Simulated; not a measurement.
# B7Au4, a composed functional: a self-consistent calculation at fixed positions

Program: an electronic-structure code (development build), plane waves with its own PAW datasets. The cell is a crystal's, with a point defect. It was generated, and needn't be a real material.

## Input

Lengths are in Å, energies in eV and positions fractional. Keys for the starting density, mixing and convergence are left out.

```yaml
crystal:
  lattice:
    - [1.531324, 2.662101, -3.500566]
    - [-3.201738, 5.414152, 0.007452]
    - [3.228823, 0.020461, 3.590491]
  atoms:
    - { symbol: B, position: [0.394844, 0.131054, 0.905818] }
    - { symbol: B, position: [0.413985, 0.628823, 0.911184] }
    - { symbol: B, position: [0.92807, 0.368208, 0.432154] }
    - { symbol: B, position: [0.908096, 0.87904, 0.437104] }
    - { symbol: B, position: [0.082837, 0.127426, 0.594227] }
    - { symbol: B, position: [0.056084, 0.629828, 0.569852] }
    - { symbol: B, position: [0.573776, 0.873902, 0.084452] }
    - { symbol: Au, position: [0.994428, 0.985292, 0.992476] }
    - { symbol: Au, position: [0.996019, 0.508031, 0.990895] }
    - { symbol: Au, position: [0.488776, 0.254985, 0.502674] }
    - { symbol: Au, position: [0.476846, 0.757696, 0.516275] }
kpoints:
  mp_grid: { grid: [4, 3, 4], shift: [0.0, 0.0, 0.0] }
magnetization:
  spin_polarized: false
scf:
  occupations: { method: gaussian, width: 0.0198 }
  lower_state_search: "off"
hamiltonian:
  pseudopotentials: { kind: paw }
  xc: { exchange: { pbe: 0.82, b88: 0.18 }, correlation: lda }
basis:
  ecutwfc: 420
```

## Result

- Free energy: -54106.1698 eV per cell, -4918.7427 eV per atom (its zero depends on the PAW datasets)
- Energy extrapolated to zero smearing: -54106.1692 eV per cell
- Valence electrons: 97
- k-points at the start of the run: 26
- Spin: not polarised

Electrons near each atom are the smooth valence density's integral over a sphere (radii in Å: B 1.15, Au 1.40). The spheres may overlap, only waves up to 11 Å⁻¹ are summed, and the values aren't ionic charges.

| Atom | Electrons |
|---|---|
| B 1 | 2.86 |
| B 2 | 2.84 |
| B 3 | 2.88 |
| B 4 | 3.14 |
| B 5 | 3.24 |
| B 6 | 3.15 |
| B 7 | 3.04 |
| Au 8 | 17.99 |
| Au 9 | 17.94 |
| Au 10 | 17.94 |
| Au 11 | 18.00 |

Long-wave Fourier components of the smooth valence density, as its integral over the cell times exp(-iG·r), in electrons:

| h k l | d, Å | Re | Im |
|---|---|---|---|
| 0 1 0 | 5.755 | 2.08 | 3.97 |
| 0 0 1 | 4.397 | -2.17 | 4.93 |
| 1 0 0 | 4.259 | 2.31 | -3.39 |
| 0 1 -1 | 4.023 | 1.27 | 3.82 |
| 1 1 0 | 3.895 | -1.52 | 1.33 |
| 1 1 -1 | 3.774 | -3.19 | 0.33 |
| 1 0 -1 | 3.546 | 40.5 | 2.98 |
| 0 1 1 | 3.131 | 0.22 | 2.24 |
| 1 -1 0 | 3.091 | -1.07 | -0.34 |
| 0 2 0 | 2.877 | -0.52 | 1.43 |
| 1 2 -1 | 2.871 | 0.28 | -0.20 |
| 0 2 -1 | 2.750 | 39.0 | -1.52 |
| 1 0 1 | 2.730 | 38.5 | 1.76 |
| 1 2 0 | 2.700 | 38.3 | 2.89 |

This state isn't known to be the ground state.
